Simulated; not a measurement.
# F6MnRb2Na, r2SCAN: a self-consistent calculation at fixed positions

Program: an electronic-structure code (development build), plane waves with its own PAW datasets. The cell is a known structure type with other elements put in, at an estimated volume. It was generated, and needn't be a real material.

## Input

Lengths are in Å, energies in eV and positions fractional. Keys for the starting density, mixing and convergence are left out.

```yaml
crystal:
  lattice:
    - [0.0, 4.36178495, 4.36178495]
    - [4.36178495, 0.0, 4.36178495]
    - [4.36178495, 4.36178495, 0.0]
  atoms:
    - { symbol: F, position: [0.7807, 0.2193, 0.2193] }
    - { symbol: F, position: [0.2193, 0.7807, 0.2193] }
    - { symbol: F, position: [0.2193, 0.7807, 0.7807] }
    - { symbol: F, position: [0.7807, 0.2193, 0.7807] }
    - { symbol: F, position: [0.2193, 0.2193, 0.7807] }
    - { symbol: F, position: [0.7807, 0.7807, 0.2193] }
    - { symbol: Mn, position: [0.0, 0.0, 0.0] }
    - { symbol: Rb, position: [0.25, 0.25, 0.25] }
    - { symbol: Rb, position: [0.75, 0.75, 0.75] }
    - { symbol: Na, position: [0.5, 0.5, 0.5] }
kpoints:
  mp_grid: { grid: [4, 4, 4], shift: [0.0, 0.0, 0.0] }
magnetization:
  spin_polarized: false
scf:
  occupations: { method: methfessel_paxton, width: 0.0273 }
  lower_state_search: "off"
hamiltonian:
  pseudopotentials: { kind: paw }
  xc: r2scan
basis:
  ecutwfc: 500
```

## Result

- Free energy: -16817.0911 eV per cell, -1681.7091 eV per atom (its zero depends on the PAW datasets)
- Energy extrapolated to zero smearing: -16817.0898 eV per cell
- Valence electrons: 84
- k-points at the start of the run: 8
- Spin: not polarised

Electrons near each atom are the smooth valence density's integral over a sphere (radii in Å: F 0.96, Mn 1.40, Rb 1.40, Na 1.40). The spheres may overlap, only waves up to 11 Å⁻¹ are summed, and the values aren't ionic charges.

| Atom | Electrons |
|---|---|
| F 1 | 6.73 |
| F 2 | 6.73 |
| F 3 | 6.73 |
| F 4 | 6.73 |
| F 5 | 6.73 |
| F 6 | 6.73 |
| Mn 7 | 15.40 |
| Rb 8 | 7.45 |
| Rb 9 | 7.45 |
| Na 10 | 8.21 |

Long-wave Fourier components of the smooth valence density, as the integral over the cell of the density times exp(-iG·r), in electrons:

| h k l | d, Å | Re | Im |
|---|---|---|---|
| 0 0 1 | 5.037 | 12.4 | 0.00 |
| 0 1 0 | 5.037 | 12.4 | 0.00 |
| 1 0 0 | 5.037 | 12.4 | 0.00 |
| 1 1 1 | 5.037 | 12.4 | 0.00 |
| 0 1 1 | 4.362 | 21.3 | 0.00 |
| 1 0 1 | 4.362 | 21.3 | 0.00 |
| 1 1 0 | 4.362 | 21.3 | 0.00 |
| 1 2 1 | 3.084 | 16.1 | 0.00 |
| 2 1 1 | 3.084 | 16.1 | 0.00 |
| 0 1 -1 | 3.084 | 16.1 | 0.00 |
| 1 0 -1 | 3.084 | 16.1 | 0.00 |
| 1 1 2 | 3.084 | 16.1 | 0.00 |
| 1 -1 0 | 3.084 | 16.1 | 0.00 |
| 0 1 2 | 2.630 | 1.42 | 0.00 |

This state isn't known to be the ground state. Spin polarisation was switched off, and a magnetic state may lie much lower.
